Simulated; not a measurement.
# Si2Gd, a composed functional: a self-consistent calculation at fixed positions

Program: an electronic-structure code (development build), plane waves with its own PAW datasets. The cell is a known structure type with other elements put in, then strained and with its atoms displaced. It was generated, and needn't be a real material.

## Input

Lengths are in Å, energies in eV and positions fractional. Keys for the starting density, mixing and convergence are left out.

```yaml
crystal:
  lattice:
    - [3.751147, -0.021686, -0.009892]
    - [-1.894354, 3.255819, 0.011501]
    - [-0.0113, 0.008647, 4.299827]
  atoms:
    - { symbol: Si, position: [0.39897, 0.736545, 0.501239] }
    - { symbol: Si, position: [0.639753, 0.312865, 0.542034] }
    - { symbol: Gd, position: [0.992968, 0.086, 0.962165], spin: 7.0 }
kpoints:
  mp_grid: { grid: [3, 3, 3], shift: [0, 0, 0] }
magnetization:
  spin_polarized: true
scf:
  occupations: { method: fermi_dirac }
hamiltonian:
  pseudopotentials: { kind: paw }
  xc:
    exchange: pbe
    correlation: pbe
    exx: { coeff: 0.497, omega: 0.264 }
basis:
  ecutwfc: 420
```

## Result

The hybrid ran on the mesh above. Its free energy and density were then corrected to a 6×6×4 mesh, by adding the change that a PBE run showed between the two meshes.

- Free energy: -10610.5314 eV per cell, -3536.8438 eV per atom (its zero depends on the PAW datasets)
- Valence electrons: 26
- k-points at the start of the run: 14
- Spin: collinear
- Total spin moment of the cell: about 7.2 μB

Electrons near each atom are the smooth valence density's integral over a sphere (radii in Å: Si 1.40, Gd 1.40). The spheres may overlap, only waves up to 11 Å⁻¹ are summed, and the values aren't ionic charges. The spin moments are the program's own, from other spheres that don't overlap.

| Atom | Electrons | Spin moment, μB |
|---|---|---|
| Si 1 | 4.20 | -0.01 |
| Si 2 | 4.26 | 0.00 |
| Gd 3 | 15.87 | 7.04 |

Long-wave Fourier components of the smooth valence density, as its integral over the cell times exp(-iG·r), in electrons:

| h k l | d, Å | Re | Im |
|---|---|---|---|
| 0 0 1 | 4.300 | 8.57 | 3.78 |
| 1 -1 0 | 3.264 | 7.87 | 6.12 |
| 0 1 0 | 3.245 | 8.96 | -5.64 |
| 1 0 0 | 3.231 | 9.02 | 0.76 |
| 1 -1 -1 | 2.608 | 9.07 | 3.15 |
| 0 1 1 | 2.595 | 8.97 | -2.77 |
| 1 -1 1 | 2.591 | 6.91 | 6.47 |
| 1 0 -1 | 2.586 | 9.96 | -1.72 |
| 0 1 -1 | 2.585 | 6.37 | -6.28 |
| 1 0 1 | 2.580 | 9.42 | 2.26 |
| 0 0 2 | 2.150 | 6.64 | 3.12 |
| 1 -2 0 | 1.883 | 2.28 | 5.27 |
| 2 -1 0 | 1.875 | 4.53 | 3.41 |
| 1 1 0 | 1.865 | 4.85 | -2.70 |

This state isn't known to be the ground state.
